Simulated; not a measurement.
# SrTl2Cr2, r2SCAN with spin-orbit coupling: a self-consistent calculation at fixed positions

Program: an electronic-structure code (development build), plane waves with its own PAW datasets. The cell is a known structure type with other elements put in, at an estimated volume. It was generated, and needn't be a real material.

## Input

Lengths are in Å, energies in eV and positions fractional. Keys for the starting density, mixing and convergence are left out.

```yaml
crystal:
  lattice:
    - [0.0, 4.581881, 0.0]
    - [4.581881, 0.0, 0.0]
    - [2.290941, 2.290941, -5.842904]
  atoms:
    - { symbol: Sr, position: [0.0, 0.0, 0.0] }
    - { symbol: Tl, position: [0.391, 0.391, 0.218] }
    - { symbol: Tl, position: [0.609, 0.609, 0.782] }
    - { symbol: Cr, position: [0.75, 0.25, 0.5], spin: 3, spin_axis: [0.3429, 0.3429, -0.87455] }
    - { symbol: Cr, position: [0.25, 0.75, 0.5], spin: -3, spin_axis: [0.3429, 0.3429, -0.87455] }
kpoints:
  mp_grid: { grid: [4, 4, 3], shift: [0.5, 0.5, 0.5] }
magnetization:
  noncollinear: true
  spin_orbit: true
scf:
  occupations: { method: fermi_dirac }
hamiltonian:
  pseudopotentials: { kind: paw_fr }
  xc: r2scan
basis:
  ecutwfc: 500
```

## Result

- Free energy: -33164.8072 eV per cell, -6632.9614 eV per atom (its zero depends on the PAW datasets)
- Energy extrapolated to zero smearing: -33164.7495 eV per cell
- Valence electrons: 64
- k-points at the start of the run: 30
- Spin: spinor wavefunctions
- Total spin moment of the cell: about (0.0, 0.0, 0.0) μB

Electrons near each atom are the smooth valence density's integral over a sphere (radii in Å: Sr 1.40, Tl 1.40, Cr 1.40). The spheres may overlap, only waves up to 11 Å⁻¹ are summed, and the values aren't ionic charges. The spin moments are the program's own, under a smooth weight round each atom that overlaps its neighbours', so an atom can show some of a neighbour's spin and they needn't add up to the total.

| Atom | Electrons | Spin moment (x, y, z), μB |
|---|---|---|
| Sr 1 | 8.01 | 0.00, 0.00, 0.00 |
| Tl 2 | 11.62 | 0.00, 0.00, 0.00 |
| Tl 3 | 11.62 | 0.00, 0.00, 0.00 |
| Cr 4 | 12.96 | 1.22, 1.22, -3.11 |
| Cr 5 | 12.96 | -1.22, -1.22, 3.11 |

Long-wave Fourier components of the smooth valence density, as its integral over the cell times exp(-iG·r), in electrons:

| h k l | d, Å | Re | Im |
|---|---|---|---|
| 0 0 1 | 5.843 | -12.7 | 0.00 |
| 0 1 1 | 4.266 | -8.04 | 0.00 |
| 1 0 1 | 4.266 | -8.04 | 0.00 |
| 0 1 0 | 4.266 | -8.05 | 0.00 |
| 1 0 0 | 4.266 | -8.05 | 0.00 |
| 1 -1 0 | 3.240 | 0.30 | 0.00 |
| 1 1 1 | 3.240 | 0.31 | 0.00 |
| 0 1 2 | 2.968 | 10.9 | 0.00 |
| 1 0 2 | 2.968 | 10.9 | 0.00 |
| 0 1 -1 | 2.968 | 10.9 | 0.00 |
| 1 0 -1 | 2.968 | 10.9 | 0.00 |
| 0 0 2 | 2.921 | 10.6 | 0.00 |
| 1 1 2 | 2.833 | 24.9 | 0.00 |
| 1 -1 1 | 2.833 | 24.9 | 0.00 |

A later search on this cell and these settings reached a state 1.4 meV per atom lower, so the state above isn't the ground state.
